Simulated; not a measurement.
# I8Au2LiZn, r2SCAN: a self-consistent calculation at fixed positions

Program: an electronic-structure code (development build), plane waves with its own PAW datasets. The cell is a crystal's, with a point defect. It was generated, and needn't be a real material.

## Input

Lengths are in Å, energies in eV and positions fractional. Keys for the starting density, mixing and convergence are left out.

```yaml
crystal:
  lattice:
    - [10.823824, 0.088567, 6.148883]
    - [0.031079, 4.292294, 0.004918]
    - [-3.569361, -0.01971, 6.241891]
  atoms:
    - { symbol: I, position: [0.116361, 0.972737, 0.317788] }
    - { symbol: I, position: [0.383305, 0.505189, 0.205888] }
    - { symbol: I, position: [0.881684, 0.024382, 0.687737] }
    - { symbol: I, position: [0.629077, 0.525448, 0.827771] }
    - { symbol: Au, position: [0.995798, 0.976439, 0.997425] }
    - { symbol: Au, position: [0.497088, 0.536413, 0.505998] }
    - { symbol: I, position: [0.133886, 0.339796, 0.842351] }
    - { symbol: I, position: [0.369185, 0.832978, 0.648744] }
    - { symbol: I, position: [0.859887, 0.689541, 0.167949] }
    - { symbol: I, position: [0.650971, 0.170116, 0.34676] }
    - { symbol: Li, position: [0.992163, 0.528385, 0.523668] }
    - { symbol: Zn, position: [0.496988, 0.978045, 0.002834] }
kpoints:
  mp_grid: { grid: [2, 4, 3], shift: [0.5, 0.0, 0.0] }
magnetization:
  spin_polarized: true
scf:
  occupations: { method: cold, width: 0.2502 }
hamiltonian:
  pseudopotentials: { kind: paw }
  xc: r2scan
total_charge: 1
basis:
  ecutwfc: 500
```

## Result

- Free energy: -90091.8477 eV per cell, -7507.6540 eV per atom (its zero depends on the PAW datasets)
- Energy extrapolated to zero smearing: -90091.8477 eV per cell
- Valence electrons: 188
- k-points at the start of the run: 12
- Spin: collinear, with every site's spin moment under 0.01 μB

Electrons near each atom are the smooth valence density's integral over a sphere (radii in Å: I 1.40, Au 1.40, Li 1.40, Zn 1.40). The spheres may overlap, only waves up to 11 Å⁻¹ are summed, and the values aren't ionic charges.

| Atom | Electrons |
|---|---|
| I 1 | 15.04 |
| I 2 | 15.03 |
| I 3 | 15.09 |
| I 4 | 14.98 |
| Au 5 | 17.96 |
| Au 6 | 18.11 |
| I 7 | 15.09 |
| I 8 | 15.30 |
| I 9 | 15.14 |
| I 10 | 15.03 |
| Li 11 | 2.50 |
| Zn 12 | 10.75 |

Long-wave Fourier components of the smooth valence density, as its integral over the cell times exp(-iG·r), in electrons:

| h k l | d, Å | Re | Im |
|---|---|---|---|
| 1 0 0 | 12.447 | -7.21 | 2.86 |
| 0 0 1 | 7.190 | 5.74 | -0.64 |
| 1 0 -1 | 6.234 | 24.3 | 1.34 |
| 2 0 0 | 6.224 | 39.9 | 2.58 |
| 1 0 1 | 6.219 | 25.2 | 2.98 |
| 2 0 -1 | 4.712 | 6.39 | -5.77 |
| 2 0 1 | 4.699 | 9.06 | -0.86 |
| 0 1 0 | 4.292 | 8.60 | 10.8 |
| 3 0 0 | 4.149 | -5.29 | -7.59 |
| 1 1 0 | 4.075 | 38.9 | -2.55 |
| 1 -1 0 | 4.040 | 35.7 | 5.88 |
| 0 1 -1 | 3.694 | 4.18 | 1.34 |
| 0 1 1 | 3.677 | 10.5 | -0.47 |
| 3 0 -1 | 3.598 | 18.5 | 3.74 |

This state isn't known to be the ground state.
